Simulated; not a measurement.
# YSi2Pt2, a composed functional with spin-orbit coupling: a self-consistent calculation at fixed positions

Program: an electronic-structure code (development build), plane waves with its own PAW datasets. The cell is strained, with displaced atoms. It was generated, and needn't be a real material.

## Input

Lengths are in Å, energies in eV and positions fractional. Keys for the starting density, mixing and convergence are left out.

```yaml
crystal:
  lattice:
    - [-0.033636, 4.044138, 0.020825]
    - [4.036635, -0.033636, 0.004789]
    - [1.995851, 1.980691, -4.750019]
  atoms:
    - { symbol: "Y", position: [0.075641, 0.04925, 0.001715] }
    - { symbol: Si, position: [0.358064, 0.331326, 0.233598] }
    - { symbol: Si, position: [0.656119, 0.697399, 0.734112] }
    - { symbol: Pt, position: [0.810498, 0.29014, 0.439568] }
    - { symbol: Pt, position: [0.271653, 0.684574, 0.513573] }
kpoints:
  mp_grid: { grid: [3, 3, 2], shift: [0, 0, 0] }
magnetization:
  noncollinear: true
  spin_orbit: true
scf:
  occupations: { method: gaussian, width: 0.0121 }
hamiltonian:
  pseudopotentials: { kind: paw_fr }
  xc: { exchange: pbe, correlation: pbe, exx: { coeff: 0.216 } }
basis:
  ecutwfc: 420
```

## Result

The hybrid ran on the mesh above. Its free energy and density were then corrected to a 5×5×4 mesh, by adding the change that a PBE run showed between the two meshes.

- Free energy: -30200.3495 eV per cell, -6040.0699 eV per atom (its zero depends on the PAW datasets)
- Valence electrons: 55
- k-points at the start of the run: 10
- Spin: spinor wavefunctions, with every site's spin moment under 0.01 μB

Electrons near each atom are the smooth valence density's integral over a sphere (radii in Å: Y 1.40, Si 1.40, Pt 1.40). The spheres may overlap, only waves up to 11 Å⁻¹ are summed, and the values aren't ionic charges.

| Atom | Electrons |
|---|---|
| Y 1 | 9.09 |
| Si 2 | 4.61 |
| Si 3 | 4.14 |
| Pt 4 | 17.69 |
| Pt 5 | 17.55 |

Long-wave Fourier components of the smooth valence density, as its integral over the cell times exp(-iG·r), in electrons:

| h k l | d, Å | Re | Im |
|---|---|---|---|
| 0 0 1 | 4.763 | -20.1 | -4.26 |
| 1 0 0 | 3.736 | 6.80 | -3.78 |
| 0 1 0 | 3.720 | -3.57 | -2.58 |
| 0 1 1 | 3.713 | 5.41 | -1.57 |
| 1 0 1 | 3.708 | 5.73 | -3.57 |
| 1 -1 0 | 2.881 | -12.5 | 6.14 |
| 1 1 1 | 2.833 | -15.2 | -2.87 |
| 1 0 -1 | 2.510 | -1.22 | 0.52 |
| 0 1 -1 | 2.498 | 14.4 | -2.04 |
| 0 1 2 | 2.493 | 6.53 | -0.39 |
| 1 0 2 | 2.485 | -1.84 | -2.03 |
| 1 -1 -1 | 2.471 | 19.7 | -8.86 |
| 1 -1 1 | 2.459 | 19.2 | -3.81 |
| 1 1 0 | 2.445 | 17.6 | -5.49 |

This state isn't known to be the ground state.
